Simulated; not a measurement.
# Fe4F8, r2SCAN: a self-consistent calculation at fixed positions

Program: an electronic-structure code (development build), plane waves with its own PAW datasets. The cell is a known structure type with other elements put in, at an estimated volume. It was generated, and needn't be a real material.

## Input

Lengths are in Å, energies in eV and positions fractional. Keys for the starting density, mixing and convergence are left out.

```yaml
crystal:
  lattice:
    - [3.724499, 0.0, 0.0]
    - [0.0, 6.582133, 0.0]
    - [-1.861366, 0.0, 4.730198]
  atoms:
    - { symbol: Fe, position: [0.3549, 0.34041, 0.19965] }
    - { symbol: Fe, position: [0.6451, 0.84041, 0.30035] }
    - { symbol: Fe, position: [0.6451, 0.65959, 0.80035] }
    - { symbol: Fe, position: [0.3549, 0.15959, 0.69965] }
    - { symbol: F, position: [0.194, 0.038, 0.0311] }
    - { symbol: F, position: [0.806, 0.538, 0.4689] }
    - { symbol: F, position: [0.806, 0.962, 0.9689] }
    - { symbol: F, position: [0.194, 0.462, 0.5311] }
    - { symbol: F, position: [0.259, 0.6381, 0.024] }
    - { symbol: F, position: [0.741, 0.1381, 0.476] }
    - { symbol: F, position: [0.741, 0.3619, 0.976] }
    - { symbol: F, position: [0.259, 0.8619, 0.524] }
kpoints:
  mp_grid: { grid: [5, 3, 4], shift: [0.0, 0.5, 0.0] }
magnetization:
  spin_polarized: false
scf:
  occupations: { method: cold, width: 0.0394 }
  lower_state_search: "off"
hamiltonian:
  pseudopotentials: { kind: paw }
  xc: r2scan
basis:
  ecutwfc: 500
```

## Result

- Free energy: -24400.5688 eV per cell, -2033.3807 eV per atom (its zero depends on the PAW datasets)
- Energy extrapolated to zero smearing: -24400.5688 eV per cell
- Valence electrons: 120
- k-points at the start of the run: 22
- Spin: not polarised

Electrons near each atom are the smooth valence density's integral over a sphere (radii in Å: Fe 1.40, F 0.96). The spheres may overlap, only waves up to 11 Å⁻¹ are summed, and the values aren't ionic charges.

| Atom | Electrons |
|---|---|
| Fe 1 | 15.43 |
| Fe 2 | 15.43 |
| Fe 3 | 15.43 |
| Fe 4 | 15.43 |
| F 5 | 6.89 |
| F 6 | 6.89 |
| F 7 | 6.89 |
| F 8 | 6.89 |
| F 9 | 6.76 |
| F 10 | 6.76 |
| F 11 | 6.76 |
| F 12 | 6.76 |

Long-wave Fourier components of the smooth valence density, as the integral over the cell of the density times exp(-iG·r), in electrons:

| h k l | d, Å | Re | Im |
|---|---|---|---|
| 0 1 1 | 3.841 | -1.09 | 0.00 |
| 0 1 -1 | 3.841 | -1.09 | 0.00 |
| 1 0 0 | 3.466 | -23.5 | 0.00 |
| 0 2 0 | 3.291 | -3.89 | 0.00 |
| 1 1 0 | 3.067 | -18.8 | 0.00 |
| 1 -1 0 | 3.067 | 18.8 | 0.00 |
| 1 1 -1 | 3.066 | -4.29 | 0.00 |
| 1 -1 -1 | 3.066 | -4.29 | 0.00 |
| 0 2 1 | 2.701 | 32.0 | 0.00 |
| 0 2 -1 | 2.701 | -32.0 | 0.00 |
| 1 0 -2 | 2.406 | 55.2 | 0.00 |
| 1 2 0 | 2.386 | 15.8 | 0.00 |
| 1 -2 0 | 2.386 | 15.8 | 0.00 |
| 1 2 -1 | 2.386 | 3.83 | 0.00 |

This state isn't known to be the ground state. Spin polarisation was switched off, and a magnetic state may lie much lower.
